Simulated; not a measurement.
# HSnGaCa, PBE with spin-orbit coupling: a self-consistent calculation at fixed positions

Program: an electronic-structure code (development build), plane waves with its own PAW datasets. The cell is strained, with displaced atoms. It was generated, and needn't be a real material.

## Input

Lengths are in Å, energies in eV and positions fractional. Keys for the starting density, mixing and convergence are left out.

```yaml
crystal:
  lattice:
    - [2.144297, 3.763327, -0.019588]
    - [-2.192805, 3.791333, -0.133998]
    - [0.129613, -0.100456, 5.197369]
  atoms:
    - { symbol: H, position: [0.665385, 0.669359, 0.974613] }
    - { symbol: Sn, position: [0.332121, 0.328533, 0.452158] }
    - { symbol: Ga, position: [0.664295, 0.654623, 0.612092] }
    - { symbol: Ca, position: [0.001523, 0.996821, 0.994146] }
kpoints:
  mp_grid: { grid: [5, 5, 4], shift: [0.5, 0.0, 0.5] }
magnetization:
  noncollinear: true
  spin_orbit: true
scf:
  occupations: { method: fermi_dirac }
hamiltonian:
  pseudopotentials: { kind: paw_fr }
  xc: pbe
basis:
  ecutwfc: 420
```

## Result

- Free energy: -11643.6410 eV per cell, -2910.9102 eV per atom (its zero depends on the PAW datasets)
- Energy extrapolated to zero smearing: -11643.6389 eV per cell
- Valence electrons: 38
- k-points at the start of the run: 50
- Spin: spinor wavefunctions, with every site's spin moment under 0.01 μB

Electrons near each atom are the smooth valence density's integral over a sphere (radii in Å: H 0.66, Sn 1.40, Ga 1.40, Ca 1.40). The spheres may overlap, only waves up to 11 Å⁻¹ are summed, and the values aren't ionic charges.

| Atom | Electrons |
|---|---|
| H 1 | 0.62 |
| Sn 2 | 12.40 |
| Ga 3 | 12.16 |
| Ca 4 | 8.36 |

Long-wave Fourier components of the smooth valence density, as its integral over the cell times exp(-iG·r), in electrons:

| h k l | d, Å | Re | Im |
|---|---|---|---|
| 0 0 1 | 5.189 | -10.8 | 4.36 |
| 0 1 0 | 3.776 | -4.18 | 0.63 |
| 1 1 0 | 3.775 | -3.34 | -1.59 |
| 1 0 0 | 3.740 | -3.88 | 0.88 |
| 0 1 -1 | 3.151 | 20.6 | 4.07 |
| 1 1 -1 | 3.111 | 4.94 | 0.04 |
| 1 0 1 | 3.070 | 5.45 | -0.20 |
| 1 0 -1 | 2.999 | 19.8 | 3.02 |
| 1 1 1 | 2.997 | 19.7 | -1.85 |
| 0 1 1 | 2.965 | 5.62 | -0.17 |
| 0 0 2 | 2.595 | 12.7 | -3.71 |
| 0 1 -2 | 2.205 | -7.93 | -5.50 |
| 1 2 0 | 2.187 | 17.6 | 1.73 |
| 1 1 -2 | 2.178 | 10.0 | 1.02 |

This state isn't known to be the ground state.
